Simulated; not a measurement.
# ScAu2Ge2, revPBE: a self-consistent calculation at fixed positions

Program: an electronic-structure code (development build), plane waves with its own PAW datasets. The cell is a known structure type with other elements put in, then strained and with its atoms displaced. It was generated, and needn't be a real material.

## Input

Lengths are in Å, energies in eV and positions fractional. Keys for the starting density, mixing and convergence are left out.

```yaml
crystal:
  lattice:
    - [0.000181, 4.287098, 0.024647]
    - [4.295401, 0.000181, 0.078716]
    - [2.053401, 2.114084, -5.061126]
  atoms:
    - { symbol: Sc, position: [0.009415, 0.006524, 0.998527] }
    - { symbol: Au, position: [0.731085, 0.281427, 0.496284] }
    - { symbol: Au, position: [0.282, 0.745053, 0.504426] }
    - { symbol: Ge, position: [0.375125, 0.385726, 0.290816] }
    - { symbol: Ge, position: [0.644598, 0.682478, 0.674084] }
kpoints:
  mp_grid: { grid: [5, 5, 4], shift: [0.5, 0.5, 0.0] }
magnetization:
  spin_polarized: false
scf:
  occupations: { method: methfessel_paxton, width: 0.1842 }
  lower_state_search: "off"
hamiltonian:
  pseudopotentials: { kind: paw }
  xc: revpbe
basis:
  ecutwfc: 420
```

## Result

- Free energy: -37052.6372 eV per cell, -7410.5274 eV per atom (its zero depends on the PAW datasets)
- Energy extrapolated to zero smearing: -37052.6365 eV per cell
- Valence electrons: 77
- k-points at the start of the run: 51
- Spin: not polarised

Electrons near each atom are the smooth valence density's integral over a sphere (radii in Å: Sc 1.40, Au 1.40, Ge 1.40). The spheres may overlap, only waves up to 11 Å⁻¹ are summed, and the values aren't ionic charges.

| Atom | Electrons |
|---|---|
| Sc 1 | 9.23 |
| Au 2 | 18.45 |
| Au 3 | 18.51 |
| Ge 4 | 13.63 |
| Ge 5 | 13.98 |

Long-wave Fourier components of the smooth valence density, as its integral over the cell times exp(-iG·r), in electrons:

| h k l | d, Å | Re | Im |
|---|---|---|---|
| 0 0 1 | 5.110 | -31.5 | -0.80 |
| 0 1 0 | 4.011 | -8.54 | 2.78 |
| 1 0 0 | 3.970 | -11.6 | 0.64 |
| 1 0 1 | 3.937 | 2.60 | -1.10 |
| 0 1 1 | 3.907 | -1.72 | 0.78 |
| 1 -1 0 | 3.034 | 2.69 | 1.87 |
| 1 1 1 | 3.033 | 1.78 | -0.75 |
| 0 1 -1 | 2.718 | 25.3 | -6.12 |
| 1 0 -1 | 2.682 | 25.1 | -3.40 |
| 1 0 2 | 2.652 | 18.8 | 2.79 |
| 1 1 0 | 2.648 | 22.5 | -2.11 |
| 1 -1 1 | 2.629 | 17.6 | -1.33 |
| 0 1 2 | 2.622 | 21.6 | 0.12 |
| 1 -1 -1 | 2.589 | 20.1 | 0.48 |

This state isn't known to be the ground state.
